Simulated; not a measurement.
# Sc4Pt6Si4, a composed functional: a self-consistent calculation at fixed positions

Program: an electronic-structure code (development build), plane waves with its own PAW datasets. The cell is strained, with displaced atoms. It was generated, and needn't be a real material.

## Input

Lengths are in Å, energies in eV and positions fractional. Keys for the starting density, mixing and convergence are left out.

```yaml
crystal:
  lattice:
    - [6.434914, -0.160579, -0.013243]
    - [-0.219549, 8.855163, 0.021612]
    - [-0.008411, 0.01004, 4.116165]
  atoms:
    - { symbol: Sc, position: [0.389335, 0.172163, 0.006098] }
    - { symbol: Sc, position: [0.61229, 0.825638, 0.000676] }
    - { symbol: Sc, position: [0.895524, 0.328222, 0.996923] }
    - { symbol: Sc, position: [0.102796, 0.664787, 0.00649] }
    - { symbol: Pt, position: [0.196546, 0.416105, 0.477081] }
    - { symbol: Pt, position: [0.803436, 0.58651, 0.504073] }
    - { symbol: Pt, position: [0.692553, 0.090924, 0.50168] }
    - { symbol: Pt, position: [0.322273, 0.924094, 0.495158] }
    - { symbol: Pt, position: [0.979201, 0.012595, 0.017133] }
    - { symbol: Pt, position: [0.505719, 0.50055, 0.004625] }
    - { symbol: Si, position: [0.06916, 0.143062, 0.504203] }
    - { symbol: Si, position: [0.913887, 0.841505, 0.477002] }
    - { symbol: Si, position: [0.575578, 0.357042, 0.497848] }
    - { symbol: Si, position: [0.417164, 0.653079, 0.483555] }
kpoints:
  mp_grid: { grid: [3, 2, 5], shift: [0.0, 0.0, 0.5] }
magnetization:
  spin_polarized: false
scf:
  occupations: { method: fermi_dirac }
  lower_state_search: "off"
hamiltonian:
  pseudopotentials: { kind: paw }
  xc: { exchange: { rpbe: 0.34, b88: 0.66 }, correlation: lyp }
basis:
  ecutwfc: 420
```

## Result

- Free energy: -86378.9190 eV per cell, -6169.9228 eV per atom (its zero depends on the PAW datasets)
- Energy extrapolated to zero smearing: -86378.8538 eV per cell
- Valence electrons: 168
- k-points at the start of the run: 16
- Spin: not polarised

Electrons near each atom are the smooth valence density's integral over a sphere (radii in Å: Sc 1.40, Pt 1.40, Si 1.40). The spheres may overlap, only waves up to 11 Å⁻¹ are summed, and the values aren't ionic charges.

| Atom | Electrons |
|---|---|
| Sc 1 | 9.54 |
| Sc 2 | 9.60 |
| Sc 3 | 9.55 |
| Sc 4 | 9.53 |
| Pt 5 | 17.14 |
| Pt 6 | 17.21 |
| Pt 7 | 17.15 |
| Pt 8 | 17.06 |
| Pt 9 | 17.28 |
| Pt 10 | 17.24 |
| Si 11 | 3.93 |
| Si 12 | 3.77 |
| Si 13 | 3.88 |
| Si 14 | 3.78 |

Long-wave Fourier components of the smooth valence density, as its integral over the cell times exp(-iG·r), in electrons:

| h k l | d, Å | Re | Im |
|---|---|---|---|
| 0 1 0 | 8.847 | -0.53 | -2.26 |
| 1 0 0 | 6.429 | -1.64 | 3.58 |
| 1 -1 0 | 5.328 | 4.64 | 3.02 |
| 1 1 0 | 5.082 | 1.93 | 0.10 |
| 0 2 0 | 4.423 | 35.1 | -4.45 |
| 0 0 1 | 4.116 | -3.81 | -4.76 |
| 0 1 1 | 3.739 | -1.09 | -0.39 |
| 1 -2 0 | 3.732 | -24.4 | 2.37 |
| 0 1 -1 | 3.725 | -0.28 | -0.44 |
| 1 2 0 | 3.562 | 21.7 | -3.39 |
| 1 0 -1 | 3.473 | 4.51 | 2.74 |
| 1 0 1 | 3.460 | -0.68 | 0.33 |
| 1 -1 -1 | 3.267 | 23.6 | 4.04 |
| 1 -1 1 | 3.248 | 26.6 | 0.57 |

This state isn't known to be the ground state.
